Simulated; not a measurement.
# H2I2Cl2, PBE0: a self-consistent calculation at fixed positions

Program: an electronic-structure code (development build), plane waves with its own PAW datasets. The cell is a known structure type with other elements put in, then strained and with its atoms displaced. It was generated, and needn't be a real material.

## Input

Lengths are in Å, energies in eV and positions fractional. Keys for the starting density, mixing and convergence are left out.

```yaml
crystal:
  lattice:
    - [2.030102, 3.467358, 0.023892]
    - [-1.949505, 3.420825, 0.053344]
    - [-2.048418, 1.233842, 9.680635]
  atoms:
    - { symbol: H, position: [0.207648, 0.600734, 0.572485] }
    - { symbol: H, position: [0.821966, 0.397241, 0.418766] }
    - { symbol: I, position: [0.428905, 0.199079, 0.149238] }
    - { symbol: I, position: [0.612234, 0.786468, 0.840323] }
    - { symbol: Cl, position: [0.10458, 0.732678, 0.354013] }
    - { symbol: Cl, position: [0.914028, 0.229542, 0.646337] }
kpoints:
  mp_grid: { grid: [4, 4, 1], shift: [0, 0, 0] }
magnetization:
  spin_polarized: false
scf:
  occupations: { method: fermi_dirac, width: 0.0445 }
hamiltonian:
  pseudopotentials: { kind: paw }
  xc: pbe0
basis:
  ecutwfc: 420
```

## Result

The hybrid ran on the mesh above. Its free energy and density were then corrected to a 5×5×2 mesh, by adding the change that a PBE run showed between the two meshes.

- Free energy: -17219.2933 eV per cell, -2869.8822 eV per atom (its zero depends on the PAW datasets)
- Valence electrons: 50
- k-points at the start of the run: 10
- Spin: not polarised

Electrons near each atom are the smooth valence density's integral over a sphere (radii in Å: H 0.66, I 1.40, Cl 1.28). The spheres may overlap, only waves up to 11 Å⁻¹ are summed, and the values aren't ionic charges.

| Atom | Electrons |
|---|---|
| H 1 | 0.37 |
| H 2 | 0.36 |
| I 3 | 14.91 |
| I 4 | 14.91 |
| Cl 5 | 6.05 |
| Cl 6 | 6.06 |

Long-wave Fourier components of the smooth valence density, as its integral over the cell times exp(-iG·r), in electrons:

| h k l | d, Å | Re | Im |
|---|---|---|---|
| 0 0 1 | 9.650 | 8.54 | 0.56 |
| 0 0 2 | 4.825 | -11.6 | -0.60 |
| 1 0 0 | 3.455 | -11.5 | 1.97 |
| 1 1 0 | 3.409 | -11.7 | 1.65 |
| 0 1 1 | 3.396 | -7.35 | -0.36 |
| 1 0 -1 | 3.386 | -1.86 | 0.18 |
| 1 1 1 | 3.367 | 4.28 | 0.06 |
| 0 1 0 | 3.301 | 5.05 | 0.25 |
| 0 0 3 | 3.217 | -14.0 | -2.05 |
| 1 0 1 | 3.135 | -26.0 | 2.28 |
| 0 1 2 | 3.114 | -27.3 | -3.08 |
| 1 1 -1 | 3.082 | -26.6 | 1.83 |
| 1 1 2 | 2.989 | 12.2 | -0.74 |
| 1 0 -2 | 2.986 | 11.6 | -2.98 |

This state isn't known to be the ground state.
